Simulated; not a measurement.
# Se4In2Zn, PBE with spin-orbit coupling: a self-consistent calculation at fixed positions

Program: an electronic-structure code (development build), plane waves with its own PAW datasets. The cell is strained, with displaced atoms. It was generated, and needn't be a real material.

## Input

Lengths are in Å, energies in eV and positions fractional. Keys for the starting density, mixing and convergence are left out.

```yaml
crystal:
  lattice:
    - [-0.149102, 5.337936, 0.122512]
    - [6.050793, -0.149102, -0.013972]
    - [2.964815, 2.471927, -5.458677]
  atoms:
    - { symbol: Se, position: [0.292927, 0.37957, 0.756386] }
    - { symbol: Se, position: [0.58314, 0.098153, 0.247347] }
    - { symbol: Se, position: [0.918491, 0.884885, 0.773339] }
    - { symbol: Se, position: [0.082301, 0.689983, 0.278617] }
    - { symbol: In, position: [0.742429, 0.238018, 0.507535] }
    - { symbol: Zn, position: [0.990859, 0.000883, 0.990205] }
    - { symbol: In, position: [0.526602, 0.528978, 0.98111] }
kpoints:
  mp_grid: { grid: [4, 4, 3], shift: [0.5, 0.0, 0.5] }
magnetization:
  noncollinear: true
  spin_orbit: true
scf:
  occupations: { method: fermi_dirac }
hamiltonian:
  pseudopotentials: { kind: paw_fr }
  xc: pbe
basis:
  ecutwfc: 420
```

## Result

- Free energy: -36397.2152 eV per cell, -5199.6022 eV per atom (its zero depends on the PAW datasets)
- Energy extrapolated to zero smearing: -36397.2150 eV per cell
- Valence electrons: 102
- k-points at the start of the run: 24
- Spin: spinor wavefunctions, with every site's spin moment under 0.01 μB

Electrons near each atom are the smooth valence density's integral over a sphere (radii in Å: Se 1.40, In 1.40, Zn 1.40). The spheres may overlap, only waves up to 11 Å⁻¹ are summed, and the values aren't ionic charges.

| Atom | Electrons |
|---|---|
| Se 1 | 15.09 |
| Se 2 | 15.07 |
| Se 3 | 15.50 |
| Se 4 | 15.04 |
| In 5 | 11.45 |
| Zn 6 | 12.21 |
| In 7 | 11.51 |

Long-wave Fourier components of the smooth valence density, as the integral over the cell of the density times exp(-iG·r), in electrons:

| h k l | d, Å | Re | Im |
|---|---|---|---|
| 0 0 1 | 5.509 | 10.8 | 2.40 |
| 0 1 1 | 5.306 | 7.07 | 4.08 |
| 0 1 0 | 5.292 | 7.42 | -4.05 |
| 1 0 0 | 4.884 | 8.00 | 5.97 |
| 1 0 1 | 4.715 | 5.97 | 1.62 |
| 1 -1 0 | 4.105 | 10.3 | -4.32 |
| 1 1 1 | 3.897 | 9.88 | 0.20 |
| 1 -1 -1 | 3.351 | 40.7 | -41.3 |
| 1 -1 1 | 3.235 | 16.4 | 43.8 |
| 1 1 0 | 3.229 | 19.4 | 41.3 |
| 0 1 2 | 3.143 | -9.96 | -9.80 |
| 1 1 2 | 3.136 | 21.6 | -38.5 |
| 0 1 -1 | 3.134 | -2.09 | 13.0 |
| 1 0 -1 | 3.090 | -4.14 | -10.8 |

This state isn't known to be the ground state.
